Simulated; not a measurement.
# Pb4Pt2, PBE: a self-consistent calculation at fixed positions

Program: an electronic-structure code (development build), plane waves with its own PAW datasets. The cell is a known structure type with other elements put in, then strained and with its atoms displaced. It was generated, and needn't be a real material.

## Input

Lengths are in Å, energies in eV and positions fractional. Keys for the starting density, mixing and convergence are left out.

```yaml
crystal:
  lattice:
    - [-3.473492, 3.47338, 2.982318]
    - [3.486946, -3.456945, 2.978818]
    - [3.507712, 3.491166, -2.96302]
  atoms:
    - { symbol: Pb, position: [0.579805, 0.133547, 0.733558] }
    - { symbol: Pb, position: [0.11225, 0.293494, 0.474333] }
    - { symbol: Pb, position: [0.327175, 0.863285, 0.176531] }
    - { symbol: Pb, position: [0.732349, 0.566598, 0.495428] }
    - { symbol: Pt, position: [0.204581, 0.22466, 0.928439] }
    - { symbol: Pt, position: [0.684423, 0.707032, 0.973069] }
kpoints:
  mp_grid: { grid: [4, 4, 4], shift: [0.0, 0.0, 0.0] }
magnetization:
  spin_polarized: false
scf:
  occupations: { method: fermi_dirac }
  lower_state_search: "off"
hamiltonian:
  pseudopotentials: { kind: paw }
  xc: pbe
basis:
  ecutwfc: 420
```

## Result

- Free energy: -72671.1755 eV per cell, -12111.8626 eV per atom (its zero depends on the PAW datasets)
- Energy extrapolated to zero smearing: -72671.1260 eV per cell
- Valence electrons: 92
- k-points at the start of the run: 36
- Spin: not polarised

Electrons near each atom are the smooth valence density's integral over a sphere (radii in Å: Pb 1.40, Pt 1.40). The spheres may overlap, only waves up to 11 Å⁻¹ are summed, and the values aren't ionic charges.

| Atom | Electrons |
|---|---|
| Pb 1 | 12.09 |
| Pb 2 | 12.07 |
| Pb 3 | 12.05 |
| Pb 4 | 12.06 |
| Pt 5 | 16.91 |
| Pt 6 | 16.91 |

Long-wave Fourier components of the smooth valence density, as its integral over the cell times exp(-iG·r), in electrons:

| h k l | d, Å | Re | Im |
|---|---|---|---|
| 0 0 1 | 4.959 | 10.3 | 7.99 |
| 1 -1 0 | 4.911 | 18.6 | -1.53 |
| 0 1 0 | 4.547 | -0.14 | -5.93 |
| 1 0 0 | 4.541 | -8.80 | -1.21 |
| 1 0 -1 | 4.527 | 0.24 | -2.50 |
| 0 1 -1 | 4.516 | -4.23 | 8.80 |
| 1 -1 -1 | 3.497 | 11.1 | -3.87 |
| 1 -1 1 | 3.482 | 13.4 | 8.35 |
| 1 1 -1 | 2.981 | 3.66 | 5.13 |
| 0 1 1 | 2.784 | 19.8 | 8.53 |
| 1 0 1 | 2.779 | -13.2 | -8.48 |
| 1 0 -2 | 2.769 | 8.54 | -0.53 |
| 0 1 -2 | 2.763 | -26.2 | 6.42 |
| 1 -2 0 | 2.761 | -21.3 | 2.86 |

This state isn't known to be the ground state.
